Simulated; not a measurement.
# Ru4Tm2, PBE: a self-consistent calculation at fixed positions

Program: an electronic-structure code (development build), plane waves with its own PAW datasets. The cell is a known structure type with other elements put in, at an estimated volume. It was generated, and needn't be a real material.

## Input

Lengths are in Å, energies in eV and positions fractional. Keys for the starting density, mixing and convergence are left out.

```yaml
crystal:
  lattice:
    - [0.0, 3.772414, 3.772414]
    - [3.772414, 0.0, 3.772414]
    - [3.772414, 3.772414, 0.0]
  atoms:
    - { symbol: Ru, position: [0.625, 0.625, 0.625] }
    - { symbol: Ru, position: [0.125, 0.625, 0.625] }
    - { symbol: Ru, position: [0.625, 0.625, 0.125] }
    - { symbol: Ru, position: [0.625, 0.125, 0.625] }
    - { symbol: Tm, position: [0.0, 0.0, 0.0] }
    - { symbol: Tm, position: [0.25, 0.25, 0.25] }
kpoints:
  mp_grid: { grid: [4, 4, 4], shift: [0.0, 0.0, 0.0] }
magnetization:
  spin_polarized: false
scf:
  occupations: { method: fermi_dirac, width: 0.0737 }
  lower_state_search: "off"
hamiltonian:
  pseudopotentials: { kind: paw }
  xc: pbe
basis:
  ecutwfc: 420
```

## Result

- Free energy: -49338.1757 eV per cell, -8223.0293 eV per atom (its zero depends on the PAW datasets)
- Energy extrapolated to zero smearing: -49337.9108 eV per cell
- Valence electrons: 110
- k-points at the start of the run: 8
- Spin: not polarised

Electrons near each atom are the smooth valence density's integral over a sphere (radii in Å: Ru 1.40, Tm 1.40). The spheres may overlap, only waves up to 11 Å⁻¹ are summed, and the values aren't ionic charges.

| Atom | Electrons |
|---|---|
| Ru 1 | 15.28 |
| Ru 2 | 15.28 |
| Ru 3 | 15.28 |
| Ru 4 | 15.28 |
| Tm 5 | 20.96 |
| Tm 6 | 20.96 |

Long-wave Fourier components of the smooth valence density, as the integral over the cell of the density times exp(-iG·r), in electrons:

| h k l | d, Å | Re | Im |
|---|---|---|---|
| 0 0 1 | 4.356 | 1.17 | -1.17 |
| 0 1 0 | 4.356 | 1.17 | -1.17 |
| 1 0 0 | 4.356 | 1.17 | -1.17 |
| 1 1 1 | 4.356 | 1.17 | 1.17 |
| 0 1 -1 | 2.667 | 29.1 | 0.00 |
| 1 0 -1 | 2.667 | 29.1 | 0.00 |
| 1 1 2 | 2.667 | 29.1 | 0.00 |
| 1 -1 0 | 2.667 | 29.1 | 0.00 |
| 1 2 1 | 2.667 | 29.1 | 0.00 |
| 2 1 1 | 2.667 | 29.1 | 0.00 |
| 0 1 2 | 2.275 | 23.0 | 23.0 |
| 0 2 1 | 2.275 | 23.0 | 23.0 |
| 1 0 2 | 2.275 | 23.0 | 23.0 |
| 1 1 -1 | 2.275 | 23.0 | -23.0 |

This state isn't known to be the ground state. Spin polarisation was switched off, and a magnetic state may lie much lower.
